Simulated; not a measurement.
# Na2Se2Hg, HSE06 with spin-orbit coupling: a self-consistent calculation at fixed positions

Program: an electronic-structure code (development build), plane waves with its own PAW datasets. The cell is a known structure type with other elements put in, at an estimated volume. It was generated, and needn't be a real material.

## Input

Lengths are in Å, energies in eV and positions fractional. Keys for the starting density, mixing and convergence are left out.

```yaml
crystal:
  lattice:
    - [0.0, 3.817551, 0.0]
    - [3.817551, 0.0, 0.0]
    - [1.908775, 1.908775, -7.43824]
  atoms:
    - { symbol: Na, position: [0.325, 0.325, 0.35] }
    - { symbol: Na, position: [0.675, 0.675, 0.65] }
    - { symbol: Se, position: [0.148, 0.148, 0.704] }
    - { symbol: Se, position: [0.852, 0.852, 0.296] }
    - { symbol: Hg, position: [0.0, 0.0, 0.0] }
kpoints:
  mp_grid: { grid: [3, 3, 1], shift: [0, 0, 0] }
magnetization:
  noncollinear: true
  spin_orbit: true
scf:
  occupations: { method: gaussian, width: 0.0218 }
hamiltonian:
  pseudopotentials: { kind: paw_fr }
  xc: hse06
basis:
  ecutwfc: 420
```

## Result

The hybrid ran on the mesh above. Its free energy and density were then corrected to a 5×5×3 mesh, by adding the change that a PBE run showed between the two meshes.

- Free energy: -27746.9648 eV per cell, -5549.3930 eV per atom (its zero depends on the PAW datasets)
- Valence electrons: 70
- k-points at the start of the run: 4
- Spin: spinor wavefunctions, with every site's spin moment under 0.01 μB

Electrons near each atom are the smooth valence density's integral over a sphere (radii in Å: Na 1.40, Se 1.40, Hg 1.40). The spheres may overlap, only waves up to 11 Å⁻¹ are summed, and the values aren't ionic charges.

| Atom | Electrons |
|---|---|
| Na 1 | 8.51 |
| Na 2 | 8.51 |
| Se 3 | 15.50 |
| Se 4 | 15.50 |
| Hg 5 | 19.06 |

Long-wave Fourier components of the smooth valence density, as its integral over the cell times exp(-iG·r), in electrons:

| h k l | d, Å | Re | Im |
|---|---|---|---|
| 0 0 1 | 7.438 | -0.17 | 0.00 |
| 0 0 2 | 3.719 | -11.0 | 0.00 |
| 0 1 0 | 3.698 | 22.7 | 0.00 |
| 0 1 1 | 3.698 | 22.7 | 0.00 |
| 1 0 0 | 3.698 | 22.7 | 0.00 |
| 1 0 1 | 3.698 | 22.7 | 0.00 |
| 0 1 2 | 3.025 | 5.11 | 0.00 |
| 0 1 -1 | 3.025 | 5.12 | 0.00 |
| 1 0 2 | 3.025 | 5.11 | 0.00 |
| 1 0 -1 | 3.025 | 5.12 | 0.00 |
| 1 -1 0 | 2.699 | 44.2 | 0.00 |
| 1 1 1 | 2.699 | 44.2 | 0.00 |
| 1 1 0 | 2.538 | -2.11 | 0.00 |
| 1 1 2 | 2.538 | -2.11 | 0.00 |

This state isn't known to be the ground state.
